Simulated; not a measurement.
# MgNi2Cl2, a composed functional: a self-consistent calculation at fixed positions

Program: an electronic-structure code (development build), plane waves with its own PAW datasets. The cell is a known structure type with other elements put in, at an estimated volume. It was generated, and needn't be a real material.

## Input

Lengths are in Å, energies in eV and positions fractional. Keys for the starting density, mixing and convergence are left out.

```yaml
crystal:
  lattice:
    - [4.022405, 4.076881, 0.0]
    - [4.022405, -4.076881, 0.0]
    - [0.0, 0.0, -3.894803]
  atoms:
    - { symbol: Mg, position: [0.0, 0.0, 0.0] }
    - { symbol: Ni, position: [0.25, 0.75, 0.0] }
    - { symbol: Ni, position: [0.75, 0.25, 0.0] }
    - { symbol: Cl, position: [0.226, 0.226, 0.5] }
    - { symbol: Cl, position: [0.774, 0.774, 0.5] }
kpoints:
  mp_grid: { grid: [3, 3, 5], shift: [0.5, 0.5, 0.0] }
magnetization:
  spin_polarized: false
scf:
  occupations: { method: fermi_dirac }
  lower_state_search: "off"
hamiltonian:
  pseudopotentials: { kind: paw }
  xc: { exchange: { slater: 0.79, rpbe: 0.21 }, correlation: lda }
basis:
  ecutwfc: 420
```

## Result

- Free energy: -15605.9769 eV per cell, -3121.1954 eV per atom (its zero depends on the PAW datasets)
- Energy extrapolated to zero smearing: -15605.8306 eV per cell
- Valence electrons: 60
- k-points at the start of the run: 12
- Spin: not polarised

Electrons near each atom are the smooth valence density's integral over a sphere (radii in Å: Mg 1.40, Ni 1.38, Cl 1.28). The spheres may overlap, only waves up to 11 Å⁻¹ are summed, and the values aren't ionic charges.

| Atom | Electrons |
|---|---|
| Mg 1 | 9.75 |
| Ni 2 | 17.07 |
| Ni 3 | 17.07 |
| Cl 4 | 6.10 |
| Cl 5 | 6.10 |

Long-wave Fourier components of the smooth valence density, as its integral over the cell times exp(-iG·r), in electrons:

| h k l | d, Å | Re | Im |
|---|---|---|---|
| 0 1 0 | 5.727 | 10.6 | 0.00 |
| 1 0 0 | 5.727 | 10.6 | 0.00 |
| 1 -1 0 | 4.077 | -12.8 | 0.00 |
| 1 1 0 | 4.022 | 29.2 | 0.00 |
| 0 0 1 | 3.895 | 28.6 | 0.00 |
| 0 1 1 | 3.220 | 6.27 | 0.00 |
| 0 1 -1 | 3.220 | 6.27 | 0.00 |
| 1 0 1 | 3.220 | 6.27 | 0.00 |
| 1 0 -1 | 3.220 | 6.27 | 0.00 |
| 0 2 0 | 2.863 | -25.9 | 0.00 |
| 2 0 0 | 2.863 | -25.9 | 0.00 |
| 1 -1 1 | 2.816 | -25.9 | 0.00 |
| 1 -1 -1 | 2.816 | -25.9 | 0.00 |
| 1 1 1 | 2.798 | 39.4 | 0.00 |

This state isn't known to be the ground state.
